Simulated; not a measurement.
# Li2ZrRhO6, PBE +U: a self-consistent calculation at fixed positions

Program: an electronic-structure code (development build), plane waves with its own PAW datasets. The cell is a known structure type with other elements put in, at an estimated volume. It was generated, and needn't be a real material.

## Input

Lengths are in Å, energies in eV and positions fractional. Keys for the starting density, mixing and convergence are left out.

```yaml
crystal:
  lattice:
    - [4.9358354, 0.0, 0.0]
    - [-2.4679177, 4.27456512, 0.0]
    - [-2.4679177, 1.42485538, 4.40490899]
  atoms:
    - { symbol: Li, position: [0.29, 0.71, 0.87] }
    - { symbol: Li, position: [0.76, 0.24, 0.28] }
    - { symbol: Zr, position: [0.993, 0.007, 0.979] }
    - { symbol: Rh, position: [0.5, 0.5, 0.5] }
    - { symbol: O, position: [0.126, 0.278, 0.231] }
    - { symbol: O, position: [0.722, 0.617, 0.231] }
    - { symbol: O, position: [0.383, 0.874, 0.231] }
    - { symbol: O, position: [0.228, 0.386, 0.728] }
    - { symbol: O, position: [0.614, 0.114, 0.728] }
    - { symbol: O, position: [0.886, 0.772, 0.728] }
kpoints:
  mp_grid: { grid: [5, 5, 4], shift: [0.5, 0.5, 0.5] }
magnetization:
  spin_polarized: true
scf:
  occupations: { method: fermi_dirac }
hamiltonian:
  pseudopotentials: { kind: paw }
  xc: pbe
  hubbard:
    projectors: all-electron-ortho-atomic
    sites:
      - { species: Rh, l: d, u_eff: 2.95 }
      - { species: O, l: p, u_eff: 0.0 }
    v: [{ species: [Rh, O], l: [d, p], v: 1.38, r_cut: 2.271 }]
basis:
  ecutwfc: 420
```

## Result

- Free energy: -14400.3436 eV per cell, -1440.0344 eV per atom (its zero depends on the PAW datasets)
- Energy extrapolated to zero smearing: -14400.3222 eV per cell
- Valence electrons: 71
- k-points at the start of the run: 50
- Spin: collinear
- Total spin moment of the cell: about 2.9 μB

Electrons near each atom are the smooth valence density's integral over a sphere (radii in Å: Li 1.40, Zr 1.40, Rh 1.40, O 0.95). The spheres may overlap, only waves up to 11 Å⁻¹ are summed, and the values aren't ionic charges. The spin moments are the program's own, from other spheres that don't overlap.

| Atom | Electrons | Spin moment, μB |
|---|---|---|
| Li 1 | 4.04 | 0.01 |
| Li 2 | 4.06 | 0.01 |
| Zr 3 | 11.65 | 0.01 |
| Rh 4 | 17.38 | 1.07 |
| O 5 | 5.79 | 0.19 |
| O 6 | 5.79 | 0.19 |
| O 7 | 5.79 | 0.19 |
| O 8 | 5.81 | 0.23 |
| O 9 | 5.81 | 0.23 |
| O 10 | 5.81 | 0.23 |

Long-wave Fourier components of the smooth valence density, as its integral over the cell times exp(-iG·r), in electrons:

| h k l | d, Å | Re | Im |
|---|---|---|---|
| 0 0 1 | 4.405 | -4.13 | 0.45 |
| 1 0 0 | 4.067 | -5.62 | 0.00 |
| 1 -1 -1 | 4.067 | -5.62 | 0.00 |
| 0 1 0 | 4.067 | -5.62 | 0.00 |
| 1 0 -1 | 3.589 | 18.2 | -4.05 |
| 1 -1 0 | 3.589 | 18.2 | 4.05 |
| 0 1 1 | 3.589 | 18.2 | 4.05 |
| 1 0 1 | 2.614 | 13.6 | 0.00 |
| 0 1 -1 | 2.614 | 13.6 | 0.00 |
| 1 -1 -2 | 2.614 | 13.6 | 0.00 |
| 1 1 0 | 2.468 | 5.69 | 0.25 |
| 1 -2 -1 | 2.468 | 5.69 | 0.25 |
| 2 -1 -1 | 2.468 | 5.69 | -0.25 |
| 0 1 2 | 2.248 | -4.61 | 1.74 |

This state isn't known to be the ground state.
